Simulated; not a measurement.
# Lu2Os4, a composed functional: a self-consistent calculation at fixed positions

Program: an electronic-structure code (development build), plane waves with its own PAW datasets. The cell is a known structure type with other elements put in, at an estimated volume. It was generated, and needn't be a real material.

## Input

Lengths are in Å, energies in eV and positions fractional. Keys for the starting density, mixing and convergence are left out.

```yaml
crystal:
  lattice:
    - [0.0, 3.834811, 3.834811]
    - [3.834811, 0.0, 3.834811]
    - [3.834811, 3.834811, 0.0]
  atoms:
    - { symbol: Lu, position: [0.0, 0.0, 0.0] }
    - { symbol: Lu, position: [0.25, 0.25, 0.25] }
    - { symbol: Os, position: [0.625, 0.625, 0.625] }
    - { symbol: Os, position: [0.125, 0.625, 0.625] }
    - { symbol: Os, position: [0.625, 0.625, 0.125] }
    - { symbol: Os, position: [0.625, 0.125, 0.625] }
kpoints:
  mp_grid: { grid: [4, 4, 4], shift: [0.0, 0.0, 0.0] }
magnetization:
  spin_polarized: false
scf:
  occupations: { method: fermi_dirac }
  lower_state_search: "off"
hamiltonian:
  pseudopotentials: { kind: paw }
  xc: { exchange: { slater: 0.53, rpw86: 0.47 }, correlation: pbe }
basis:
  ecutwfc: 420
```

## Result

- Free energy: -74119.4067 eV per cell, -12353.2345 eV per atom (its zero depends on the PAW datasets)
- Energy extrapolated to zero smearing: -74119.2853 eV per cell
- Valence electrons: 114
- k-points at the start of the run: 8
- Spin: not polarised

Electrons near each atom are the smooth valence density's integral over a sphere (radii in Å: Lu 1.40, Os 1.40). The spheres may overlap, only waves up to 11 Å⁻¹ are summed, and the values aren't ionic charges.

| Atom | Electrons |
|---|---|
| Lu 1 | 22.92 |
| Lu 2 | 22.92 |
| Os 3 | 14.81 |
| Os 4 | 14.81 |
| Os 5 | 14.81 |
| Os 6 | 14.81 |

Long-wave Fourier components of the smooth valence density, as the integral over the cell of the density times exp(-iG·r), in electrons:

| h k l | d, Å | Re | Im |
|---|---|---|---|
| 0 1 0 | 4.428 | 3.38 | -3.38 |
| 1 0 0 | 4.428 | 3.38 | -3.38 |
| 0 0 1 | 4.428 | 3.38 | -3.38 |
| 1 1 1 | 4.428 | 3.38 | 3.38 |
| 1 -1 0 | 2.712 | 32.1 | 0.00 |
| 0 1 -1 | 2.712 | 32.1 | 0.00 |
| 1 0 -1 | 2.712 | 32.1 | 0.00 |
| 1 2 1 | 2.712 | 32.1 | 0.00 |
| 2 1 1 | 2.712 | 32.1 | 0.00 |
| 1 1 2 | 2.712 | 32.1 | 0.00 |
| 0 2 1 | 2.312 | 23.5 | 23.5 |
| 2 0 1 | 2.312 | 23.5 | 23.5 |
| 1 1 -1 | 2.312 | 23.5 | -23.5 |
| 1 2 0 | 2.312 | 23.5 | 23.5 |

This state isn't known to be the ground state.
